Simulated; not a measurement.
# Sn2Sc2AuPd3, PBE: a self-consistent calculation at fixed positions

Program: an electronic-structure code (development build), plane waves with its own PAW datasets. The cell is a crystal's, with a point defect. It was generated, and needn't be a real material.

## Input

Lengths are in Å, energies in eV and positions fractional. Keys for the starting density, mixing and convergence are left out.

```yaml
crystal:
  lattice:
    - [-3.332309, 6.66365, 3.120999]
    - [3.393725, -0.064848, 3.312112]
    - [3.347875, 3.349107, -0.018998]
  atoms:
    - { symbol: Sn, position: [0.245154, 0.760907, 0.476984] }
    - { symbol: Sn, position: [0.761494, 0.250708, 0.497293] }
    - { symbol: Sc, position: [0.978346, 0.011214, 0.027049] }
    - { symbol: Sc, position: [0.497917, 0.512956, 0.019472] }
    - { symbol: Au, position: [0.10786, 0.367007, 0.21565] }
    - { symbol: Pd, position: [0.610348, 0.901086, 0.244705] }
    - { symbol: Pd, position: [0.381409, 0.193115, 0.726439] }
    - { symbol: Pd, position: [0.894472, 0.630685, 0.800015] }
kpoints:
  mp_grid: { grid: [3, 5, 5], shift: [0.5, 0.0, 0.5] }
magnetization:
  spin_polarized: false
scf:
  occupations: { method: gaussian, width: 0.101 }
  lower_state_search: "off"
hamiltonian:
  pseudopotentials: { kind: paw }
  xc: pbe
basis:
  ecutwfc: 420
```

## Result

- Free energy: -50393.4711 eV per cell, -6299.1839 eV per atom (its zero depends on the PAW datasets)
- Energy extrapolated to zero smearing: -50393.4634 eV per cell
- Valence electrons: 123
- k-points at the start of the run: 38
- Spin: not polarised

Electrons near each atom are the smooth valence density's integral over a sphere (radii in Å: Sn 1.40, Sc 1.40, Au 1.40, Pd 1.40). The spheres may overlap, only waves up to 11 Å⁻¹ are summed, and the values aren't ionic charges.

| Atom | Electrons |
|---|---|
| Sn 1 | 12.34 |
| Sn 2 | 12.37 |
| Sc 3 | 9.67 |
| Sc 4 | 9.53 |
| Au 5 | 18.03 |
| Pd 6 | 17.33 |
| Pd 7 | 17.31 |
| Pd 8 | 17.44 |

Long-wave Fourier components of the smooth valence density, as its integral over the cell times exp(-iG·r), in electrons:

| h k l | d, Å | Re | Im |
|---|---|---|---|
| 1 0 0 | 7.547 | 2.84 | -0.13 |
| 1 0 1 | 4.063 | 6.13 | 3.08 |
| 0 1 1 | 4.045 | -3.78 | -3.39 |
| 0 1 0 | 4.027 | -2.20 | -5.32 |
| 1 -1 0 | 3.923 | -4.91 | 2.90 |
| 0 0 1 | 3.851 | 1.16 | -4.58 |
| 1 1 1 | 3.821 | -19.7 | -1.17 |
| 2 0 0 | 3.774 | 5.28 | 2.86 |
| 2 0 1 | 3.355 | -16.1 | -1.50 |
| 1 -1 -1 | 3.355 | -18.8 | -3.76 |
| 1 1 0 | 3.272 | -17.3 | 5.51 |
| 2 -1 0 | 3.109 | -5.00 | -4.51 |
| 1 0 -1 | 3.023 | 4.54 | 2.80 |
| 2 1 1 | 3.002 | -9.02 | 2.95 |

This state isn't known to be the ground state.
